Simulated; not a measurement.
# Br2Se4, r2SCAN: a self-consistent calculation at fixed positions

Program: an electronic-structure code (development build), plane waves with its own PAW datasets. The cell is a known structure type with other elements put in, then strained and with its atoms displaced. It was generated, and needn't be a real material.

## Input

Lengths are in Å, energies in eV and positions fractional. Keys for the starting density, mixing and convergence are left out.

```yaml
crystal:
  lattice:
    - [1.778261, 3.086228, 0.000335]
    - [-1.790002, 3.093007, 0.000211]
    - [0.000485, 0.001225, 13.875841]
  atoms:
    - { symbol: Br, position: [0.360259, 0.346276, 0.259344] }
    - { symbol: Br, position: [0.643839, 0.735551, 0.75363] }
    - { symbol: Se, position: [0.310692, 0.290587, 0.628691] }
    - { symbol: Se, position: [0.624262, 0.707623, 0.114882] }
    - { symbol: Se, position: [0.315903, 0.294544, 0.874565] }
    - { symbol: Se, position: [0.711077, 0.594785, 0.378691] }
kpoints:
  mp_grid: { grid: [6, 6, 2], shift: [0.5, 0.5, 0.0] }
magnetization:
  spin_polarized: false
scf:
  occupations: { method: fermi_dirac }
  lower_state_search: "off"
hamiltonian:
  pseudopotentials: { kind: paw }
  xc: r2scan
basis:
  ecutwfc: 500
```

## Result

- Free energy: -27491.6366 eV per cell, -4581.9394 eV per atom (its zero depends on the PAW datasets)
- Energy extrapolated to zero smearing: -27491.5430 eV per cell
- Valence electrons: 78
- k-points at the start of the run: 36
- Spin: not polarised

Electrons near each atom are the smooth valence density's integral over a sphere (radii in Å: Br 1.40, Se 1.40). The spheres may overlap, only waves up to 11 Å⁻¹ are summed, and the values aren't ionic charges.

| Atom | Electrons |
|---|---|
| Br 1 | 6.03 |
| Br 2 | 6.15 |
| Se 3 | 14.84 |
| Se 4 | 14.65 |
| Se 5 | 14.87 |
| Se 6 | 14.83 |

Long-wave Fourier components of the smooth valence density, as its integral over the cell times exp(-iG·r), in electrons:

| h k l | d, Å | Re | Im |
|---|---|---|---|
| 0 0 1 | 13.876 | 0.43 | 1.28 |
| 0 0 2 | 6.938 | -9.70 | 1.01 |
| 0 0 3 | 4.625 | 2.31 | -3.02 |
| 0 0 4 | 3.469 | -39.9 | -2.00 |
| 0 1 0 | 3.095 | -19.6 | -4.05 |
| 1 1 0 | 3.090 | -29.3 | -5.58 |
| 1 0 0 | 3.085 | -22.6 | -1.88 |
| 0 1 1 | 3.021 | 25.3 | 8.81 |
| 0 1 -1 | 3.021 | -17.0 | -1.66 |
| 1 1 1 | 3.016 | -19.5 | -6.75 |
| 1 1 -1 | 3.016 | 17.2 | 7.85 |
| 1 0 1 | 3.011 | 18.3 | -0.86 |
| 1 0 -1 | 3.011 | -26.5 | -2.72 |
| 0 1 2 | 2.827 | 5.35 | -4.78 |

This state isn't known to be the ground state.
